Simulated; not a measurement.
# GdMg, HSE06: a self-consistent calculation at fixed positions

Program: an electronic-structure code (development build), plane waves with its own PAW datasets. The cell is a crystal's, with a point defect. It was generated, and needn't be a real material.

## Input

Lengths are in Å, energies in eV and positions fractional. Keys for the starting density, mixing and convergence are left out.

```yaml
crystal:
  lattice:
    - [3.88286, -0.006526, 0.024926]
    - [-0.006526, 3.866455, 0.016019]
    - [0.024926, 0.016019, 3.794109]
  atoms:
    - { symbol: Gd, position: [0.000779, 0.006126, 0.977], spin: 7.0 }
    - { symbol: Mg, position: [0.47499, 0.486921, 0.491046] }
kpoints:
  mp_grid: { grid: [3, 3, 3], shift: [0, 0, 0] }
magnetization:
  spin_polarized: true
scf:
  occupations: { method: methfessel_paxton, width: 0.0371 }
  lower_state_search: full
hamiltonian:
  pseudopotentials: { kind: paw }
  xc: hse06
basis:
  ecutwfc: 420
```

## Result

The hybrid ran on the mesh above. Its free energy and density were then corrected to a 5×5×5 mesh, by adding the change that a PBE run showed between the two meshes.

- Free energy: -11259.1616 eV per cell, -5629.5808 eV per atom (its zero depends on the PAW datasets)
- Valence electrons: 28
- Spin: collinear
- Total spin moment of the cell: about 7.7 μB

Electrons near each atom are the smooth valence density's integral over a sphere (radii in Å: Gd 1.40, Mg 1.40). The spheres may overlap, only waves up to 11 Å⁻¹ are summed, and the values aren't ionic charges. The spin moments are the program's own, from other spheres that don't overlap.

| Atom | Electrons | Spin moment, μB |
|---|---|---|
| Gd 1 | 15.57 | 7.15 |
| Mg 2 | 8.96 | 0.04 |

Long-wave Fourier components of the smooth valence density, as its integral over the cell times exp(-iG·r), in electrons:

| h k l | d, Å | Re | Im |
|---|---|---|---|
| 1 0 0 | 3.883 | 4.61 | -1.31 |
| 0 1 0 | 3.866 | 4.50 | -1.13 |
| 0 0 1 | 3.794 | 4.29 | 1.33 |
| 1 -1 0 | 2.744 | 16.3 | 0.83 |
| 1 1 0 | 2.735 | 16.1 | 1.20 |
| 1 0 1 | 2.731 | 16.0 | 2.75 |
| 0 1 1 | 2.719 | 16.0 | 1.93 |
| 0 1 -1 | 2.697 | 15.9 | -1.52 |
| 1 0 -1 | 2.696 | 15.9 | -0.71 |
| 1 1 1 | 2.235 | 1.85 | -0.99 |
| 1 -1 1 | 2.227 | 1.53 | 0.56 |
| 1 -1 -1 | 2.220 | 1.54 | -0.96 |
| 1 1 -1 | 2.203 | 1.50 | -2.50 |
| 2 0 0 | 1.941 | 11.7 | 1.70 |

A later search on this cell and these settings reached a state 1.2 meV per atom lower, so the state above isn't the ground state.
